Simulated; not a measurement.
# P4Cr2H3CaNi, r2SCAN +U: a self-consistent calculation at fixed positions

Program: an electronic-structure code (development build), plane waves with its own PAW datasets. The cell is a stack of two films. It was generated, and needn't be a real material.

## Input

Lengths are in Å, energies in eV and positions fractional. Keys for the starting density, mixing and convergence are left out.

```yaml
crystal:
  lattice:
    - [3.330437, -0.002817, 0.00301]
    - [-0.771145, 4.644841, -9.0e-06]
    - [0.007957, 0.001306, 8.804712]
  atoms:
    - { symbol: P, position: [0.916891, 0.028835, 0.257662] }
    - { symbol: P, position: [0.650764, 0.453612, 0.152581] }
    - { symbol: P, position: [0.63336, 0.414797, 0.47264] }
    - { symbol: P, position: [0.355215, 0.909629, 0.50783] }
    - { symbol: Cr, position: [0.19728, 0.599336, 0.318707], spin: 3.0 }
    - { symbol: Cr, position: [0.37261, 0.871784, 0.086285], spin: -3.0 }
    - { symbol: H, position: [0.677731, 0.063266, 0.696767] }
    - { symbol: H, position: [0.152686, 0.85097, 0.870608] }
    - { symbol: H, position: [0.174709, 0.36876, 0.85565] }
    - { symbol: Ca, position: [0.683361, 0.586057, 0.693159] }
    - { symbol: Ni, position: [0.186948, 0.088538, 0.697358], spin: 2.0 }
kpoints:
  mp_grid: { grid: [6, 4, 2], shift: [0.5, 0.0, 0.5] }
magnetization:
  spin_polarized: true
scf:
  occupations: { method: methfessel_paxton, width: 0.1842 }
hamiltonian:
  pseudopotentials: { kind: paw }
  xc: r2scan
  hubbard:
    projectors: all-electron-ortho-atomic
    sites:
      - { species: Cr, l: d, u_eff: 2.27 }
      - { species: Ni, l: d, u_eff: 3.57 }
basis:
  ecutwfc: 500
```

## Result

- Free energy: -17507.4370 eV per cell, -1591.5852 eV per atom (its zero depends on the PAW datasets)
- Energy extrapolated to zero smearing: -17507.4383 eV per cell
- Valence electrons: 79
- k-points at the start of the run: 24
- Spin: collinear
- Total spin moment of the cell: about -1.2 μB

Electrons near each atom are the smooth valence density's integral over a sphere (radii in Å: P 1.39, Cr 1.40, H 0.66, Ca 1.40, Ni 1.38). The spheres may overlap, only waves up to 11 Å⁻¹ are summed, and the values aren't ionic charges. The spin moments are the program's own, from other spheres that don't overlap.

| Atom | Electrons | Spin moment, μB |
|---|---|---|
| P 1 | 4.72 | 0.04 |
| P 2 | 4.75 | -0.02 |
| P 3 | 5.09 | -0.06 |
| P 4 | 5.18 | -0.01 |
| Cr 5 | 14.25 | 2.22 |
| Cr 6 | 13.42 | -3.02 |
| H 7 | 0.70 | 0.01 |
| H 8 | 0.62 | 0.06 |
| H 9 | 0.60 | 0.00 |
| Ca 10 | 9.13 | 0.01 |
| Ni 11 | 18.26 | 0.09 |

Long-wave Fourier components of the smooth valence density, as its integral over the cell times exp(-iG·r), in electrons:

| h k l | d, Å | Re | Im |
|---|---|---|---|
| 0 0 1 | 8.805 | -8.56 | -0.10 |
| 0 1 0 | 4.644 | 6.24 | 8.95 |
| 0 0 2 | 4.402 | -19.1 | -16.5 |
| 0 1 1 | 4.108 | 19.4 | 16.6 |
| 0 1 -1 | 4.107 | -6.85 | -6.45 |
| 1 0 0 | 3.285 | -2.30 | -22.1 |
| 0 1 2 | 3.196 | 0.08 | -11.3 |
| 0 1 -2 | 3.195 | 1.92 | 19.3 |
| 1 0 1 | 3.080 | -7.52 | 3.33 |
| 1 0 -1 | 3.076 | -3.70 | -3.08 |
| 0 0 3 | 2.935 | 19.3 | -15.6 |
| 1 -1 0 | 2.918 | -1.09 | -7.92 |
| 1 -1 1 | 2.771 | 5.83 | 25.7 |
| 1 -1 -1 | 2.769 | -22.1 | -21.0 |

This state isn't known to be the ground state.
